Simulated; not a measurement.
# Sb4Fe3NiF8O8, a composed functional: a self-consistent calculation at fixed positions

Program: an electronic-structure code (development build), plane waves with its own PAW datasets. The cell is a crystal's, with a point defect. It was generated, and needn't be a real material.

## Input

Lengths are in Å, energies in eV and positions fractional. Keys for the starting density, mixing and convergence are left out.

```yaml
crystal:
  lattice:
    - [6.02291, 7.489247, 0.102256]
    - [6.078193, -2.54067, 0.050512]
    - [1.288033, -0.035207, -5.324007]
  atoms:
    - { symbol: Sb, position: [0.090051, 0.909456, 0.758358] }
    - { symbol: Sb, position: [0.592231, 0.402815, 0.750158] }
    - { symbol: Sb, position: [0.406724, 0.587454, 0.252133] }
    - { symbol: Sb, position: [0.906342, 0.095532, 0.243887] }
    - { symbol: Fe, position: [0.253729, 0.246533, 0.002432] }
    - { symbol: Fe, position: [0.754128, 0.745862, 0.001755] }
    - { symbol: Ni, position: [0.002048, 0.495481, 0.504377] }
    - { symbol: Fe, position: [0.498612, 0.002086, 0.502383] }
    - { symbol: F, position: [0.376753, 0.023953, 0.819238] }
    - { symbol: F, position: [0.871648, 0.525773, 0.818053] }
    - { symbol: F, position: [0.175206, 0.431136, 0.675238] }
    - { symbol: F, position: [0.678642, 0.931318, 0.677547] }
    - { symbol: F, position: [0.125457, 0.480318, 0.185077] }
    - { symbol: F, position: [0.62882, 0.975693, 0.182474] }
    - { symbol: F, position: [0.322082, 0.070135, 0.320536] }
    - { symbol: F, position: [0.8259, 0.571974, 0.315815] }
    - { symbol: O, position: [0.095203, 0.107911, 0.036909] }
    - { symbol: O, position: [0.595863, 0.601005, 0.033486] }
    - { symbol: O, position: [0.498812, 0.308181, 0.4682] }
    - { symbol: O, position: [0.999038, 0.809684, 0.470258] }
    - { symbol: O, position: [0.406563, 0.392672, 0.97197] }
    - { symbol: O, position: [0.904419, 0.898243, 0.968227] }
    - { symbol: O, position: [0.004272, 0.189097, 0.53831] }
    - { symbol: O, position: [0.50775, 0.698782, 0.530768] }
kpoints:
  mp_grid: { grid: [2, 3, 4], shift: [0.5, 0.5, 0.5] }
magnetization:
  spin_polarized: false
scf:
  occupations: { method: gaussian, width: 0.0324 }
  lower_state_search: "off"
hamiltonian:
  pseudopotentials: { kind: paw }
  xc: { exchange: { slater: 0.57, rpbe: 0.43 }, correlation: vwn5 }
basis:
  ecutwfc: 420
```

## Result

- Free energy: -55864.5863 eV per cell, -2327.6911 eV per atom (its zero depends on the PAW datasets)
- Energy extrapolated to zero smearing: -55864.5795 eV per cell
- Valence electrons: 230
- k-points at the start of the run: 12
- Spin: not polarised

Electrons near each atom are the smooth valence density's integral over a sphere (radii in Å: Sb 1.40, Fe 1.40, Ni 1.38, F 0.96, O 0.95). The spheres may overlap, only waves up to 11 Å⁻¹ are summed, and the values aren't ionic charges.

| Atom | Electrons |
|---|---|
| Sb 1 | 13.24 |
| Sb 2 | 13.13 |
| Sb 3 | 13.16 |
| Sb 4 | 13.14 |
| Fe 5 | 16.02 |
| Fe 6 | 16.06 |
| Ni 7 | 17.87 |
| Fe 8 | 16.02 |
| F 9 | 6.67 |
| F 10 | 6.67 |
| F 11 | 6.67 |
| F 12 | 6.66 |
| F 13 | 6.65 |
| F 14 | 6.66 |
| F 15 | 6.68 |
| F 16 | 6.67 |
| O 17 | 5.69 |
| O 18 | 5.66 |
| O 19 | 5.71 |
| O 20 | 5.65 |
| O 21 | 5.70 |
| O 22 | 5.70 |
| O 23 | 5.68 |
| O 24 | 5.66 |

Long-wave Fourier components of the smooth valence density, as its integral over the cell times exp(-iG·r), in electrons:

| h k l | d, Å | Re | Im |
|---|---|---|---|
| 1 0 0 | 9.205 | 2.40 | 0.29 |
| 0 1 0 | 6.221 | -1.86 | -1.53 |
| 1 1 0 | 5.909 | -36.4 | 0.85 |
| 0 0 1 | 5.337 | -1.67 | -0.11 |
| 1 0 1 | 4.782 | -1.82 | 1.00 |
| 1 -1 0 | 4.630 | 29.7 | -1.13 |
| 2 0 0 | 4.603 | 33.6 | 0.73 |
| 1 1 1 | 4.495 | 2.45 | -0.18 |
| 0 1 1 | 4.478 | 2.68 | 1.01 |
| 1 0 -1 | 4.468 | -0.88 | 0.31 |
| 2 1 0 | 4.263 | -1.83 | -0.40 |
| 0 1 -1 | 3.726 | 2.54 | -0.35 |
| 2 1 1 | 3.708 | 2.39 | -0.33 |
| 1 -1 -1 | 3.680 | 29.0 | -1.22 |

This state isn't known to be the ground state.
